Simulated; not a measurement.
# Cu2S2Fe2O2, PBE +U: a self-consistent calculation at fixed positions

Program: an electronic-structure code (development build), plane waves with its own PAW datasets. The cell is strained, with displaced atoms. It was generated, and needn't be a real material.

## Input

Lengths are in Å, energies in eV and positions fractional. Keys for the starting density, mixing and convergence are left out.

```yaml
crystal:
  lattice:
    - [3.877994, 0.001789, 0.000942]
    - [0.001789, 3.882923, -0.004855]
    - [0.00213, -0.010982, 8.777297]
  atoms:
    - { symbol: Cu, position: [0.755928, 0.252271, 0.495627] }
    - { symbol: Cu, position: [0.259394, 0.732329, 0.503534] }
    - { symbol: S, position: [0.257725, 0.250439, 0.342683] }
    - { symbol: S, position: [0.749056, 0.750527, 0.652821] }
    - { symbol: Fe, position: [0.260734, 0.744267, 0.001692] }
    - { symbol: Fe, position: [0.741978, 0.236432, 0.996811] }
    - { symbol: O, position: [0.255883, 0.241658, 0.923929] }
    - { symbol: O, position: [0.749424, 0.743659, 0.077726] }
kpoints:
  mp_grid: { grid: [5, 5, 2], shift: [0.5, 0.0, 0.0] }
magnetization:
  spin_polarized: true
scf:
  occupations: { method: fermi_dirac }
hamiltonian:
  pseudopotentials: { kind: paw }
  xc: pbe
  hubbard:
    projectors: all-electron-ortho-atomic
    sites:
      - { species: Cu, l: d, u_eff: 2.37 }
      - { species: Fe, l: d, u_eff: 4.77 }
basis:
  ecutwfc: 420
```

## Result

- Free energy: -25144.7432 eV per cell, -3143.0929 eV per atom (its zero depends on the PAW datasets)
- Energy extrapolated to zero smearing: -25144.6581 eV per cell
- Valence electrons: 94
- k-points at the start of the run: 26
- Spin: collinear
- Total spin moment of the cell: about 0.0 μB

Electrons near each atom are the smooth valence density's integral over a sphere (radii in Å: Cu 1.40, S 1.32, Fe 1.40, O 0.95). The spheres may overlap, only waves up to 11 Å⁻¹ are summed, and the values aren't ionic charges. The spin moments are the program's own, from other spheres that don't overlap.

| Atom | Electrons | Spin moment, μB |
|---|---|---|
| Cu 1 | 18.64 | 0.00 |
| Cu 2 | 18.65 | 0.00 |
| S 3 | 5.25 | 0.00 |
| S 4 | 5.27 | 0.00 |
| Fe 5 | 15.45 | -3.33 |
| Fe 6 | 15.46 | 3.32 |
| O 7 | 5.69 | 0.00 |
| O 8 | 5.68 | 0.00 |

Long-wave Fourier components of the smooth valence density, as its integral over the cell times exp(-iG·r), in electrons:

| h k l | d, Å | Re | Im |
|---|---|---|---|
| 0 0 1 | 8.777 | -2.04 | -0.10 |
| 0 0 2 | 4.389 | 62.4 | 0.27 |
| 0 1 0 | 3.883 | -1.31 | -0.05 |
| 1 0 0 | 3.878 | -2.27 | 0.04 |
| 0 1 -1 | 3.554 | 3.80 | -0.19 |
| 1 0 1 | 3.548 | -1.58 | -0.10 |
| 0 1 1 | 3.548 | 1.43 | 0.26 |
| 1 0 -1 | 3.547 | -0.81 | -0.10 |
| 0 0 3 | 2.926 | -0.71 | 0.27 |
| 0 1 -2 | 2.912 | -15.1 | -0.42 |
| 1 0 2 | 2.907 | 8.01 | -0.09 |
| 1 0 -2 | 2.905 | -11.4 | 0.22 |
| 0 1 2 | 2.905 | 12.7 | 0.44 |
| 1 1 0 | 2.745 | 36.4 | 0.99 |

This state isn't known to be the ground state.
